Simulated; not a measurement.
# DyGe6Mn6, a composed functional: a self-consistent calculation at fixed positions

Program: an electronic-structure code (development build), plane waves with its own PAW datasets. The cell is a slab in vacuum. It was generated, and needn't be a real material.

## Input

Lengths are in Å, energies in eV and positions fractional. Keys for the starting density, mixing and convergence are left out.

```yaml
crystal:
  lattice:
    - [4.964821, 0.0, 0.0]
    - [-0.112686, -8.179993, 0.0]
    - [0.0, 0.0, 20.06856624]
  atoms:
    - { symbol: Dy, position: [0.593025, 0.980889, 0.57277922] }
    - { symbol: Ge, position: [0.567671, 0.499929, 0.43368931] }
    - { symbol: Ge, position: [0.087443, 0.484221, 0.5011198] }
    - { symbol: Ge, position: [0.579489, 0.014307, 0.42354795] }
    - { symbol: Ge, position: [0.076051, 0.990525, 0.49614264] }
    - { symbol: Ge, position: [0.605533, 0.319656, 0.56202192] }
    - { symbol: Ge, position: [0.603993, 0.644532, 0.56848035] }
    - { symbol: Mn, position: [0.336838, 0.254131, 0.46391793] }
    - { symbol: Mn, position: [0.857362, 0.245977, 0.46017011] }
    - { symbol: Mn, position: [0.105905, 0.225229, 0.57089436] }
    - { symbol: Mn, position: [0.105585, 0.745071, 0.57645206] }
    - { symbol: Mn, position: [0.831897, 0.733523, 0.45443547] }
    - { symbol: Mn, position: [0.346121, 0.747818, 0.46692175] }
kpoints:
  mp_grid: { grid: [4, 3, 1], shift: [0.5, 0.5, 0.0] }
magnetization:
  spin_polarized: false
scf:
  occupations: { method: fermi_dirac }
  lower_state_search: "off"
hamiltonian:
  pseudopotentials: { kind: paw }
  xc: { exchange: { rpbe: 0.77, b88: 0.23 }, correlation: pbesol }
efield:
  axis: 3
  dipole_correction: true
basis:
  ecutwfc: 420
```

## Result

- Free energy: -59919.7340 eV per cell, -4609.2103 eV per atom (its zero depends on the PAW datasets)
- Energy extrapolated to zero smearing: -59919.0319 eV per cell
- Valence electrons: 194
- k-points at the start of the run: 6
- Spin: not polarised

Electrons near each atom are the smooth valence density's integral over a sphere (radii in Å: Dy 1.40, Ge 1.40, Mn 1.40). The spheres may overlap, only waves up to 11 Å⁻¹ are summed, and the values aren't ionic charges.

| Atom | Electrons |
|---|---|
| Dy 1 | 18.00 |
| Ge 2 | 13.14 |
| Ge 3 | 13.23 |
| Ge 4 | 12.96 |
| Ge 5 | 13.27 |
| Ge 6 | 13.15 |
| Ge 7 | 13.04 |
| Mn 8 | 15.01 |
| Mn 9 | 14.89 |
| Mn 10 | 14.58 |
| Mn 11 | 14.42 |
| Mn 12 | 14.68 |
| Mn 13 | 14.84 |

Long-wave Fourier components of the smooth valence density, as its integral over the cell times exp(-iG·r), in electrons:

| h k l | d, Å | Re | Im |
|---|---|---|---|
| 0 0 1 | 20.069 | -180 | 6.44 |
| 0 0 2 | 10.034 | 142 | -9.38 |
| 0 1 0 | 8.180 | 4.74 | -0.96 |
| 0 1 1 | 7.575 | -5.10 | 3.94 |
| 0 1 -1 | 7.575 | -1.93 | -1.13 |
| 0 0 3 | 6.689 | -89.5 | 6.73 |
| 0 1 2 | 6.340 | 2.77 | -7.02 |
| 0 1 -2 | 6.340 | -2.09 | 1.97 |
| 0 1 3 | 5.178 | 1.40 | 9.28 |
| 0 1 -3 | 5.178 | 5.63 | -1.68 |
| 0 0 4 | 5.017 | 35.1 | 1.57 |
| 1 0 0 | 4.964 | -12.5 | 6.32 |
| 1 0 1 | 4.819 | 12.3 | -0.77 |
| 1 0 -1 | 4.819 | 6.86 | -8.16 |

This state isn't known to be the ground state.
